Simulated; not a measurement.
# AgBr, PBE: a self-consistent calculation at fixed positions

Program: an electronic-structure code (development build), plane waves with its own PAW datasets. The cell is a known structure type with other elements put in, at an estimated volume. It was generated, and needn't be a real material.

## Input

Lengths are in Å, energies in eV and positions fractional. Keys for the starting density, mixing and convergence are left out.

```yaml
crystal:
  lattice:
    - [0.0, 2.809899, 2.809899]
    - [2.809899, 0.0, 2.809899]
    - [2.809899, 2.809899, 0.0]
  atoms:
    - { symbol: Ag, position: [0.0, 0.0, 0.0] }
    - { symbol: Br, position: [0.5, 0.5, 0.5] }
kpoints:
  mp_grid: { grid: [6, 6, 6], shift: [0.0, 0.0, 0.0] }
magnetization:
  spin_polarized: false
scf:
  occupations: { method: gaussian, width: 0.0229 }
  lower_state_search: "off"
hamiltonian:
  pseudopotentials: { kind: paw }
  xc: pbe
basis:
  ecutwfc: 420
```

## Result

- Free energy: -10374.2725 eV per cell, -5187.1362 eV per atom (its zero depends on the PAW datasets)
- Energy extrapolated to zero smearing: -10374.2725 eV per cell
- Valence electrons: 26
- k-points at the start of the run: 16
- Spin: not polarised

Electrons near each atom are the smooth valence density's integral over a sphere (radii in Å: Ag 1.40, Br 1.40). The spheres may overlap, only waves up to 11 Å⁻¹ are summed, and the values aren't ionic charges.

| Atom | Electrons |
|---|---|
| Ag 1 | 17.94 |
| Br 2 | 6.13 |

Long-wave Fourier components of the smooth valence density, as its integral over the cell times exp(-iG·r), in electrons:

| h k l | d, Å | Re | Im |
|---|---|---|---|
| 0 0 1 | 3.245 | 10.1 | 0.00 |
| 0 1 0 | 3.245 | 10.1 | 0.00 |
| 1 0 0 | 3.245 | 10.1 | 0.00 |
| 1 1 1 | 3.245 | 10.1 | 0.00 |
| 0 1 1 | 2.810 | 14.5 | 0.00 |
| 1 0 1 | 2.810 | 14.5 | 0.00 |
| 1 1 0 | 2.810 | 14.5 | 0.00 |
| 0 1 -1 | 1.987 | 9.10 | 0.00 |
| 1 0 -1 | 1.987 | 9.10 | 0.00 |
| 1 1 2 | 1.987 | 9.10 | 0.00 |
| 1 2 1 | 1.987 | 9.10 | 0.00 |
| 1 -1 0 | 1.987 | 9.10 | 0.00 |
| 2 1 1 | 1.987 | 9.10 | 0.00 |
| 0 1 2 | 1.694 | 6.36 | 0.00 |

This state isn't known to be the ground state.
